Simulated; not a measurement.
# CdPr, PBEsol with spin-orbit coupling: a self-consistent calculation at fixed positions

Program: an electronic-structure code (development build), plane waves with its own PAW datasets. The cell matches entry 1524969 of the Crystallography Open Database, at 0.989 times its volume per atom.

## Input

Lengths are in Å, energies in eV and positions fractional. Keys for the starting density, mixing and convergence are left out.

```yaml
crystal:
  lattice:
    - [3.75618131, 0.0, 0.0]
    - [0.0, 3.75618131, 0.0]
    - [0.0, 0.0, 3.88570481]
  atoms:
    - { symbol: Cd, position: [0.0, 0.0, 0.0] }
    - { symbol: Pr, position: [0.5, 0.5, 0.5], spin: 2, spin_axis: [-0.18986, 0.94294, 0.27354] }
kpoints:
  mp_grid: { grid: [5, 5, 5], shift: [0.5, 0.5, 0.0] }
magnetization:
  noncollinear: true
  spin_orbit: true
scf:
  occupations: { method: fermi_dirac }
hamiltonian:
  pseudopotentials: { kind: paw_fr }
  xc: pbesol
basis:
  ecutwfc: 420
```

## Result

- Free energy: -15035.0913 eV per cell, -7517.5457 eV per atom (its zero depends on the PAW datasets)
- Energy extrapolated to zero smearing: -15034.9570 eV per cell
- Valence electrons: 33
- k-points at the start of the run: 63
- Spin: spinor wavefunctions
- Total spin moment of the cell: about (-0.2, 0.5, 2.5) μB

Electrons near each atom are the smooth valence density's integral over a sphere (radii in Å: Cd 1.40, Pr 1.40). The spheres may overlap, only waves up to 11 Å⁻¹ are summed, and the values aren't ionic charges. The spin moments are the program's own, under a smooth weight round each atom that overlaps its neighbours', so an atom can show some of a neighbour's spin and they needn't add up to the total.

| Atom | Electrons | Spin moment (x, y, z), μB |
|---|---|---|
| Cd 1 | 18.84 | 0.00, 0.01, 0.03 |
| Pr 2 | 10.44 | -0.19, 0.40, 1.95 |

Long-wave Fourier components of the smooth valence density, as the integral over the cell of the density times exp(-iG·r), in electrons:

| h k l | d, Å | Re | Im |
|---|---|---|---|
| 0 0 1 | 3.886 | 8.02 | 0.00 |
| 0 1 0 | 3.756 | 8.02 | 0.00 |
| 1 0 0 | 3.756 | 8.02 | 0.00 |
| 0 1 1 | 2.701 | 17.2 | 0.00 |
| 0 1 -1 | 2.701 | 17.2 | 0.00 |
| 1 0 1 | 2.701 | 17.2 | 0.00 |
| 1 0 -1 | 2.701 | 17.2 | 0.00 |
| 1 1 0 | 2.656 | 16.9 | 0.00 |
| 1 -1 0 | 2.656 | 16.9 | 0.00 |
| 1 1 1 | 2.193 | 6.94 | 0.00 |
| 1 1 -1 | 2.193 | 6.94 | 0.00 |
| 1 -1 1 | 2.193 | 6.93 | 0.00 |
| 1 -1 -1 | 2.193 | 6.94 | 0.00 |
| 0 0 2 | 1.943 | 11.1 | 0.00 |

This state isn't known to be the ground state. An open f shell has many self-consistent states, and a run often ends in a higher one.
